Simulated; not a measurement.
# IrY, a composed functional: a self-consistent calculation at fixed positions

Program: an electronic-structure code (development build), plane waves with its own PAW datasets. The cell matches entry 1523282 of the Crystallography Open Database, at 1.006 times its volume per atom.

## Input

Lengths are in Å, energies in eV and positions fractional. Keys for the starting density, mixing and convergence are left out.

```yaml
crystal:
  lattice:
    - [3.4068497, 0.0, 0.0]
    - [0.0, 3.4068497, 0.0]
    - [0.0, 0.0, 3.4068497]
  atoms:
    - { symbol: Ir, position: [0.0, 0.0, 0.0], spin: 1.0 }
    - { symbol: "Y", position: [0.5, 0.5, 0.5] }
kpoints:
  mp_grid: { grid: [3, 3, 3], shift: [0, 0, 0] }
magnetization:
  spin_polarized: true
scf:
  occupations: { method: fermi_dirac }
hamiltonian:
  pseudopotentials: { kind: paw }
  xc:
    exchange: hjs_pbesol
    correlation: pbesol
    exx: { coeff: 0.257, omega: 0.214 }
basis:
  ecutwfc: 420
```

## Result

The hybrid ran on the mesh above. Its free energy and density were then corrected to a 5×5×5 mesh, by adding the change that a PBEsol run showed between the two meshes.

- Free energy: -15651.6897 eV per cell, -7825.8448 eV per atom (its zero depends on the PAW datasets)
- Valence electrons: 28
- k-points at the start of the run: 4
- Spin: collinear, with every site's spin moment under 0.01 μB

Electrons near each atom are the smooth valence density's integral over a sphere (radii in Å: Ir 1.40, Y 1.40). The spheres may overlap, only waves up to 11 Å⁻¹ are summed, and the values aren't ionic charges.

| Atom | Electrons |
|---|---|
| Ir 1 | 15.98 |
| Y 2 | 9.01 |

Long-wave Fourier components of the smooth valence density, as its integral over the cell times exp(-iG·r), in electrons:

| h k l | d, Å | Re | Im |
|---|---|---|---|
| 0 0 1 | 3.407 | 5.21 | 0.00 |
| 0 1 0 | 3.407 | 5.21 | 0.00 |
| 1 0 0 | 3.407 | 5.21 | 0.00 |
| 0 1 1 | 2.409 | 11.6 | 0.00 |
| 0 1 -1 | 2.409 | 11.6 | 0.00 |
| 1 0 1 | 2.409 | 11.6 | 0.00 |
| 1 0 -1 | 2.409 | 11.6 | 0.00 |
| 1 1 0 | 2.409 | 11.6 | 0.00 |
| 1 -1 0 | 2.409 | 11.6 | 0.00 |
| 1 1 1 | 1.967 | 2.66 | 0.00 |
| 1 1 -1 | 1.967 | 2.66 | 0.00 |
| 1 -1 1 | 1.967 | 2.66 | 0.00 |
| 1 -1 -1 | 1.967 | 2.66 | 0.00 |
| 0 0 2 | 1.703 | 5.90 | 0.00 |

This state isn't known to be the ground state.
